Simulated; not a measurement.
# Pa2, r2SCAN: a self-consistent calculation at fixed positions

Program: an electronic-structure code (development build), plane waves with its own PAW datasets. The cell is a known structure type with other elements put in, at an estimated volume. It was generated, and needn't be a real material.

## Input

Lengths are in Å, energies in eV and positions fractional. Keys for the starting density, mixing and convergence are left out.

```yaml
crystal:
  lattice:
    - [1.661155, 2.877201, 0.0]
    - [-1.661155, 2.877201, 0.0]
    - [0.0, 0.0, 5.364938]
  atoms:
    - { symbol: Pa, position: [0.33333, 0.33334, 0.25] }
    - { symbol: Pa, position: [0.66666, 0.66667, 0.75] }
kpoints:
  mp_grid: { grid: [6, 6, 4], shift: [0.0, 0.0, 0.0] }
magnetization:
  spin_polarized: false
scf:
  occupations: { method: cold, width: 0.2155 }
  lower_state_search: "off"
hamiltonian:
  pseudopotentials: { kind: paw }
  xc: r2scan
basis:
  ecutwfc: 500
```

## Result

- Free energy: -27314.9721 eV per cell, -13657.4861 eV per atom (its zero depends on the PAW datasets)
- Energy extrapolated to zero smearing: -27314.9749 eV per cell
- Valence electrons: 26
- k-points at the start of the run: 21
- Spin: not polarised

Electrons near each atom are the smooth valence density's integral over a sphere (radii in Å: Pa 1.40). The spheres may overlap, only waves up to 11 Å⁻¹ are summed, and the values aren't ionic charges.

| Atom | Electrons |
|---|---|
| Pa 1 | 9.93 |
| Pa 2 | 9.93 |

Long-wave Fourier components of the smooth valence density, as its integral over the cell times exp(-iG·r), in electrons:

| h k l | d, Å | Re | Im |
|---|---|---|---|
| 0 1 0 | 2.877 | -4.28 | 0.00 |
| 1 0 0 | 2.877 | -4.28 | 0.00 |
| 1 1 0 | 2.877 | -4.28 | 0.00 |
| 0 0 2 | 2.683 | -7.30 | 0.00 |
| 0 1 1 | 2.536 | -5.54 | 0.00 |
| 0 1 -1 | 2.536 | 5.54 | 0.00 |
| 1 0 1 | 2.536 | -5.54 | 0.00 |
| 1 0 -1 | 2.536 | 5.54 | 0.00 |
| 1 1 1 | 2.536 | 5.54 | 0.00 |
| 1 1 -1 | 2.536 | -5.54 | 0.00 |
| 0 1 2 | 1.962 | 1.46 | 0.00 |
| 0 1 -2 | 1.962 | 1.46 | 0.00 |
| 1 0 2 | 1.962 | 1.46 | 0.00 |
| 1 0 -2 | 1.962 | 1.46 | 0.00 |

This state isn't known to be the ground state.
